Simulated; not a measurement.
# SnS4Cu2Hg, PBE: a self-consistent calculation at fixed positions

Program: an electronic-structure code (development build), plane waves with its own PAW datasets. The cell is a known structure type with other elements put in, at an estimated volume. It was generated, and needn't be a real material.

## Input

Lengths are in Å, energies in eV and positions fractional. Keys for the starting density, mixing and convergence are left out.

```yaml
crystal:
  lattice:
    - [0.0, 5.644548, 0.0]
    - [5.644548, 0.0, 0.0]
    - [2.822274, 2.822274, -5.528486]
  atoms:
    - { symbol: Sn, position: [0.5, 0.5, 0.0] }
    - { symbol: S, position: [0.3973, 0.3973, 0.7236] }
    - { symbol: S, position: [0.6027, 0.1209, 0.2764] }
    - { symbol: S, position: [0.8791, 0.8791, 0.7236] }
    - { symbol: S, position: [0.1209, 0.6027, 0.2764] }
    - { symbol: Cu, position: [0.75, 0.25, 0.5] }
    - { symbol: Cu, position: [0.25, 0.75, 0.5] }
    - { symbol: Hg, position: [0.0, 0.0, 0.0] }
kpoints:
  mp_grid: { grid: [4, 4, 3], shift: [0.5, 0.5, 0.5] }
magnetization:
  spin_polarized: false
scf:
  occupations: { method: fermi_dirac }
  lower_state_search: "off"
hamiltonian:
  pseudopotentials: { kind: paw }
  xc: pbe
basis:
  ecutwfc: 420
```

## Result

- Free energy: -36698.6328 eV per cell, -4587.3291 eV per atom (its zero depends on the PAW datasets)
- Energy extrapolated to zero smearing: -36698.6275 eV per cell
- Valence electrons: 96
- k-points at the start of the run: 16
- Spin: not polarised

Electrons near each atom are the smooth valence density's integral over a sphere (radii in Å: Sn 1.40, S 1.32, Cu 1.40, Hg 1.40). The spheres may overlap, only waves up to 11 Å⁻¹ are summed, and the values aren't ionic charges.

| Atom | Electrons |
|---|---|
| Sn 1 | 12.28 |
| S 2 | 5.38 |
| S 3 | 5.38 |
| S 4 | 5.38 |
| S 5 | 5.38 |
| Cu 6 | 18.57 |
| Cu 7 | 18.57 |
| Hg 8 | 18.56 |

Long-wave Fourier components of the smooth valence density, as its integral over the cell times exp(-iG·r), in electrons:

| h k l | d, Å | Re | Im |
|---|---|---|---|
| 0 0 1 | 5.529 | -9.30 | 0.00 |
| 0 1 0 | 5.027 | 4.90 | 0.00 |
| 0 1 1 | 5.027 | 4.90 | 0.00 |
| 1 0 0 | 5.027 | 4.90 | 0.00 |
| 1 0 1 | 5.027 | 4.90 | 0.00 |
| 1 1 1 | 3.991 | -7.43 | 0.00 |
| 1 -1 0 | 3.991 | -7.43 | 0.00 |
| 1 1 0 | 3.236 | 51.9 | 11.6 |
| 1 1 2 | 3.236 | 51.9 | -11.6 |
| 1 -1 1 | 3.236 | 51.9 | 11.6 |
| 1 -1 -1 | 3.236 | 51.9 | -11.6 |
| 0 1 2 | 3.086 | 5.10 | 0.00 |
| 0 1 -1 | 3.086 | 5.10 | 0.00 |
| 1 0 2 | 3.086 | 5.10 | 0.00 |

This state isn't known to be the ground state.
